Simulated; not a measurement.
# Ni4CeCd, PBE +U: a self-consistent calculation at fixed positions

Program: an electronic-structure code (development build), plane waves with its own PAW datasets. The cell is strained, with displaced atoms. It was generated, and needn't be a real material.

## Input

Lengths are in Å, energies in eV and positions fractional. Keys for the starting density, mixing and convergence are left out.

```yaml
crystal:
  lattice:
    - [-0.153202, 3.623664, 3.635475]
    - [3.571286, -0.105393, 3.587667]
    - [3.589996, 3.594566, -0.124104]
  atoms:
    - { symbol: Ni, position: [0.600723, 0.605948, 0.591449], spin: 2.0 }
    - { symbol: Ni, position: [0.097989, 0.622694, 0.650483], spin: 2.0 }
    - { symbol: Ni, position: [0.61346, 0.635228, 0.11497], spin: 2.0 }
    - { symbol: Ni, position: [0.62143, 0.098101, 0.619816], spin: 2.0 }
    - { symbol: Ce, position: [0.22671, 0.257009, 0.244716], spin: 1.0 }
    - { symbol: Cd, position: [0.973898, 0.021401, 0.992111], spin: 0.0 }
kpoints:
  mp_grid: { grid: [4, 4, 4], shift: [0.0, 0.0, 0.5] }
magnetization:
  spin_polarized: true
scf:
  occupations: { method: fermi_dirac, width: 0.0244 }
hamiltonian:
  pseudopotentials: { kind: paw }
  xc: pbe
  hubbard:
    projectors: all-electron-ortho-atomic
    sites:
      - { species: Ce, l: f, u_eff: 6.98 }
      - { species: Ni, l: d, u_eff: 4.66 }
basis:
  ecutwfc: 420
```

## Result

- Free energy: -38181.1757 eV per cell, -6363.5293 eV per atom (its zero depends on the PAW datasets)
- Energy extrapolated to zero smearing: -38181.1735 eV per cell
- Valence electrons: 104
- k-points at the start of the run: 32
- Spin: collinear
- Total spin moment of the cell: about 4.0 μB

Electrons near each atom are the smooth valence density's integral over a sphere (radii in Å: Ni 1.38, Ce 1.40, Cd 1.40). The spheres may overlap, only waves up to 11 Å⁻¹ are summed, and the values aren't ionic charges. The spin moments are the program's own, from other spheres that don't overlap.

| Atom | Electrons | Spin moment, μB |
|---|---|---|
| Ni 1 | 17.72 | 0.28 |
| Ni 2 | 17.53 | 0.92 |
| Ni 3 | 17.54 | 0.90 |
| Ni 4 | 17.52 | 0.94 |
| Ce 5 | 9.43 | 0.95 |
| Cd 6 | 18.83 | 0.01 |

Long-wave Fourier components of the smooth valence density, as its integral over the cell times exp(-iG·r), in electrons:

| h k l | d, Å | Re | Im |
|---|---|---|---|
| 1 0 0 | 4.318 | -5.86 | 16.7 |
| 0 0 1 | 4.272 | -5.48 | 15.0 |
| 0 1 0 | 4.244 | -5.29 | 13.8 |
| 1 1 1 | 4.083 | -9.27 | -12.8 |
| 1 1 0 | 3.670 | 7.66 | -0.26 |
| 1 0 1 | 3.659 | 12.8 | 2.87 |
| 0 1 1 | 3.652 | 8.73 | -0.66 |
| 1 0 -1 | 2.652 | 16.4 | -3.33 |
| 1 -1 0 | 2.635 | 15.3 | 6.29 |
| 0 1 -1 | 2.620 | 15.4 | -1.58 |
| 2 1 1 | 2.563 | 16.8 | -1.29 |
| 1 1 2 | 2.538 | 17.3 | -6.14 |
| 1 2 1 | 2.530 | 18.0 | -11.6 |
| 1 -1 -1 | 2.252 | 22.5 | 23.9 |

A later search on this cell and these settings reached a lower state, so the state above isn't the ground state. An open f shell has many self-consistent states, and a run often ends in a higher one.
